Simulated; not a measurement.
# SO2Sm2, PBEsol +U: a self-consistent calculation at fixed positions

Program: an electronic-structure code (development build), plane waves with its own PAW datasets. The cell is strained, with displaced atoms. It was generated, and needn't be a real material.

## Input

Lengths are in Å, energies in eV and positions fractional. Keys for the starting density, mixing and convergence are left out.

```yaml
crystal:
  lattice:
    - [2.028785, 3.376354, 0.002541]
    - [-2.032066, 3.378249, 0.006364]
    - [-0.006595, 0.008871, 6.751039]
  atoms:
    - { symbol: S, position: [0.978642, 0.000145, 0.99412] }
    - { symbol: O, position: [0.24972, 0.36424, 0.606784] }
    - { symbol: O, position: [0.63462, 0.682741, 0.345879] }
    - { symbol: Sm, position: [0.376011, 0.302272, 0.274267], spin: 5, spin_axis: [0.02554, 0.95651, 0.29059] }
    - { symbol: Sm, position: [0.626714, 0.692233, 0.741951], spin: 5, spin_axis: [-0.51417, 0.82513, -0.23409] }
kpoints:
  mp_grid: { grid: [5, 5, 3], shift: [0.0, 0.0, 0.5] }
magnetization:
  noncollinear: true
  spin_orbit: false
scf:
  occupations: { method: fermi_dirac, width: 0.039 }
hamiltonian:
  pseudopotentials: { kind: paw }
  xc: pbesol
  hubbard:
    projectors: all-electron-ortho-atomic
    sites: [{ species: Sm, l: f, u_eff: 2.99 }]
basis:
  ecutwfc: 420
```

## Result

- Free energy: -18303.3049 eV per cell, -3660.6610 eV per atom (its zero depends on the PAW datasets)
- Energy extrapolated to zero smearing: -18303.3049 eV per cell
- Valence electrons: 50
- k-points at the start of the run: 75
- Spin: spinor wavefunctions
- Total spin moment of the cell: about (-2.6, 9.6, 0.3) μB

Electrons near each atom are the smooth valence density's integral over a sphere (radii in Å: S 1.32, O 0.95, Sm 1.40). The spheres may overlap, only waves up to 11 Å⁻¹ are summed, and the values aren't ionic charges. The spin moments are the program's own, under a smooth weight round each atom that overlaps its neighbours', so an atom can show some of a neighbour's spin and they needn't add up to the total.

| Atom | Electrons | Spin moment (x, y, z), μB |
|---|---|---|
| S 1 | 5.41 | 0.02, -0.05, 0.00 |
| O 2 | 5.61 | 0.00, 0.00, 0.00 |
| O 3 | 5.64 | -0.01, 0.06, 0.01 |
| Sm 4 | 13.75 | -1.02, 4.67, 0.38 |
| Sm 5 | 13.57 | -1.54, 4.61, -0.10 |

Eigenvalues of the Hubbard occupation matrices (spin and orbital together):

- Sm 4 4f: 0.01 0.01 0.01 0.01 0.01 0.02 0.02 0.06 0.07 1.00 1.00 1.00 1.00 1.00
- Sm 5 4f: 0.00 0.00 0.01 0.01 0.01 0.01 0.02 0.06 0.13 1.00 1.00 1.00 1.00 1.00

Long-wave Fourier components of the smooth valence density, as its integral over the cell times exp(-iG·r), in electrons:

| h k l | d, Å | Re | Im |
|---|---|---|---|
| 0 0 1 | 6.751 | -5.37 | -0.86 |
| 0 1 0 | 3.482 | -8.63 | 0.68 |
| 1 0 0 | 3.479 | -13.8 | -0.73 |
| 1 1 0 | 3.377 | -10.8 | -0.89 |
| 0 0 2 | 3.376 | -16.1 | 1.98 |
| 0 1 1 | 3.098 | -4.01 | 0.66 |
| 1 0 -1 | 3.093 | 12.6 | -0.04 |
| 1 0 1 | 3.092 | -0.92 | 5.44 |
| 0 1 -1 | 3.091 | 17.8 | 1.68 |
| 1 1 1 | 3.024 | 17.5 | -0.76 |
| 1 1 -1 | 3.017 | -3.04 | -0.01 |
| 0 1 2 | 2.427 | 2.67 | -1.37 |
| 1 0 -2 | 2.423 | 16.3 | 1.26 |
| 1 0 2 | 2.422 | 7.48 | -5.11 |

This state isn't known to be the ground state. An open f shell has many self-consistent states, and a run often ends in a higher one.
